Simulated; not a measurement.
# Cs2Ag2Hf2Se6, a composed functional: a self-consistent calculation at fixed positions

Program: an electronic-structure code (development build), plane waves with its own PAW datasets. The cell is a known structure type with other elements put in, at an estimated volume. It was generated, and needn't be a real material.

## Input

Lengths are in Å, energies in eV and positions fractional. Keys for the starting density, mixing and convergence are left out.

```yaml
crystal:
  lattice:
    - [4.132597, 0.0, 0.0]
    - [2.066299, -7.675649, 0.0]
    - [0.0, 0.0, -10.584149]
  atoms:
    - { symbol: Cs, position: [0.7413, 0.5174, 0.75] }
    - { symbol: Cs, position: [0.2587, 0.4826, 0.25] }
    - { symbol: Ag, position: [0.45583, 0.08834, 0.75] }
    - { symbol: Ag, position: [0.54417, 0.91166, 0.25] }
    - { symbol: Hf, position: [0.0, 0.0, 0.0] }
    - { symbol: Hf, position: [0.0, 0.0, 0.5] }
    - { symbol: Se, position: [0.05627, 0.88746, 0.75] }
    - { symbol: Se, position: [0.94373, 0.11254, 0.25] }
    - { symbol: Se, position: [0.38271, 0.23458, 0.96282] }
    - { symbol: Se, position: [0.61729, 0.76542, 0.46282] }
    - { symbol: Se, position: [0.61729, 0.76542, 0.03718] }
    - { symbol: Se, position: [0.38271, 0.23458, 0.53718] }
kpoints:
  mp_grid: { grid: [5, 3, 2], shift: [0.0, 0.0, 0.0] }
magnetization:
  spin_polarized: false
scf:
  occupations: { method: methfessel_paxton, width: 0.0815 }
  lower_state_search: "off"
hamiltonian:
  pseudopotentials: { kind: paw }
  xc: { exchange: r2scan, correlation: pbe }
basis:
  ecutwfc: 500
```

## Result

- Free energy: -90920.6173 eV per cell, -7576.7181 eV per atom (its zero depends on the PAW datasets)
- Energy extrapolated to zero smearing: -90920.6173 eV per cell
- Valence electrons: 204
- k-points at the start of the run: 16
- Spin: not polarised

Electrons near each atom are the smooth valence density's integral over a sphere (radii in Å: Cs 1.40, Ag 1.40, Hf 1.40, Se 1.40). The spheres may overlap, only waves up to 11 Å⁻¹ are summed, and the values aren't ionic charges.

| Atom | Electrons |
|---|---|
| Cs 1 | 6.71 |
| Cs 2 | 6.71 |
| Ag 3 | 18.24 |
| Ag 4 | 18.24 |
| Hf 5 | 23.61 |
| Hf 6 | 23.61 |
| Se 7 | 15.23 |
| Se 8 | 15.23 |
| Se 9 | 15.17 |
| Se 10 | 15.17 |
| Se 11 | 15.17 |
| Se 12 | 15.17 |

Long-wave Fourier components of the smooth valence density, as its integral over the cell times exp(-iG·r), in electrons:

| h k l | d, Å | Re | Im |
|---|---|---|---|
| 0 1 0 | 7.676 | 92.0 | 0.00 |
| 0 1 1 | 6.214 | 11.0 | 0.00 |
| 0 1 -1 | 6.214 | -11.0 | 0.00 |
| 0 0 2 | 5.292 | 21.4 | 0.00 |
| 0 1 2 | 4.357 | 9.92 | 0.00 |
| 0 1 -2 | 4.357 | 9.92 | 0.00 |
| 1 0 0 | 3.990 | -3.03 | 0.00 |
| 1 1 0 | 3.990 | -3.03 | 0.00 |
| 0 2 0 | 3.838 | 15.7 | 0.00 |
| 1 0 1 | 3.734 | 15.6 | 0.00 |
| 1 0 -1 | 3.734 | -15.6 | 0.00 |
| 1 1 1 | 3.734 | -15.6 | 0.00 |
| 1 1 -1 | 3.734 | 15.6 | 0.00 |
| 0 2 1 | 3.608 | 5.23 | 0.00 |

This state isn't known to be the ground state.
